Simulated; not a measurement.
# Zn4Si2O8, PBE: a self-consistent calculation at fixed positions

Program: an electronic-structure code (development build), plane waves with its own PAW datasets. The cell is strained, with displaced atoms. It was generated, and needn't be a real material.

## Input

Lengths are in Å, energies in eV and positions fractional. Keys for the starting density, mixing and convergence are left out.

```yaml
crystal:
  lattice:
    - [-3.474603, 3.482537, 3.253423]
    - [3.448794, -3.476601, 3.219009]
    - [3.491741, 3.493738, -3.246988]
  atoms:
    - { symbol: Zn, position: [0.385198, 0.288121, 0.424986] }
    - { symbol: Zn, position: [0.713615, 0.114636, 0.096723] }
    - { symbol: Zn, position: [0.871508, 0.962956, 0.582744] }
    - { symbol: Zn, position: [0.024881, 0.613365, 0.902003] }
    - { symbol: Si, position: [0.495957, 0.506491, 0.993422] }
    - { symbol: Si, position: [0.247697, 0.749681, 0.493434] }
    - { symbol: O, position: [0.619571, 0.440279, 0.799092] }
    - { symbol: O, position: [0.544694, 0.348481, 0.183276] }
    - { symbol: O, position: [0.657427, 0.834464, 0.207512] }
    - { symbol: O, position: [0.17062, 0.383235, 0.826167] }
    - { symbol: O, position: [0.12833, 0.428596, 0.321578] }
    - { symbol: O, position: [0.193728, 0.870853, 0.314426] }
    - { symbol: O, position: [0.108001, 0.819933, 0.682115] }
    - { symbol: O, position: [0.568322, 0.888446, 0.69771] }
kpoints:
  mp_grid: { grid: [4, 4, 4], shift: [0.0, 0.5, 0.0] }
magnetization:
  spin_polarized: false
scf:
  occupations: { method: fermi_dirac }
  lower_state_search: "off"
hamiltonian:
  pseudopotentials: { kind: paw }
  xc: pbe
basis:
  ecutwfc: 420
```

## Result

- Free energy: -19093.9307 eV per cell, -1363.8522 eV per atom (its zero depends on the PAW datasets)
- Energy extrapolated to zero smearing: -19093.9307 eV per cell
- Valence electrons: 104
- k-points at the start of the run: 32
- Spin: not polarised

Electrons near each atom are the smooth valence density's integral over a sphere (radii in Å: Zn 1.40, Si 1.40, O 0.95). The spheres may overlap, only waves up to 11 Å⁻¹ are summed, and the values aren't ionic charges.

| Atom | Electrons |
|---|---|
| Zn 1 | 11.76 |
| Zn 2 | 11.71 |
| Zn 3 | 11.78 |
| Zn 4 | 11.66 |
| Si 5 | 7.69 |
| Si 6 | 8.76 |
| O 7 | 5.92 |
| O 8 | 5.81 |
| O 9 | 5.92 |
| O 10 | 5.91 |
| O 11 | 5.90 |
| O 12 | 5.98 |
| O 13 | 5.86 |
| O 14 | 5.88 |

Long-wave Fourier components of the smooth valence density, as the integral over the cell of the density times exp(-iG·r), in electrons:

| h k l | d, Å | Re | Im |
|---|---|---|---|
| 0 0 1 | 4.932 | -1.99 | 0.47 |
| 1 -1 0 | 4.908 | 0.04 | 0.41 |
| 1 0 -1 | 4.753 | 0.25 | -0.36 |
| 1 0 0 | 4.749 | 0.24 | 1.33 |
| 0 1 -1 | 4.740 | -0.33 | 1.84 |
| 0 1 0 | 4.715 | 0.98 | -0.55 |
| 1 -1 1 | 3.488 | -16.4 | 1.32 |
| 1 -1 -1 | 3.470 | -18.8 | 1.20 |
| 1 1 -1 | 3.236 | -4.12 | -0.16 |
| 0 1 -2 | 2.815 | -0.75 | 21.8 |
| 1 0 -2 | 2.812 | -21.9 | -4.70 |
| 1 0 1 | 2.810 | -0.41 | 21.3 |
| 2 -1 0 | 2.809 | -22.6 | 3.58 |
| 2 -1 -1 | 2.805 | -2.36 | -21.8 |

This state isn't known to be the ground state.
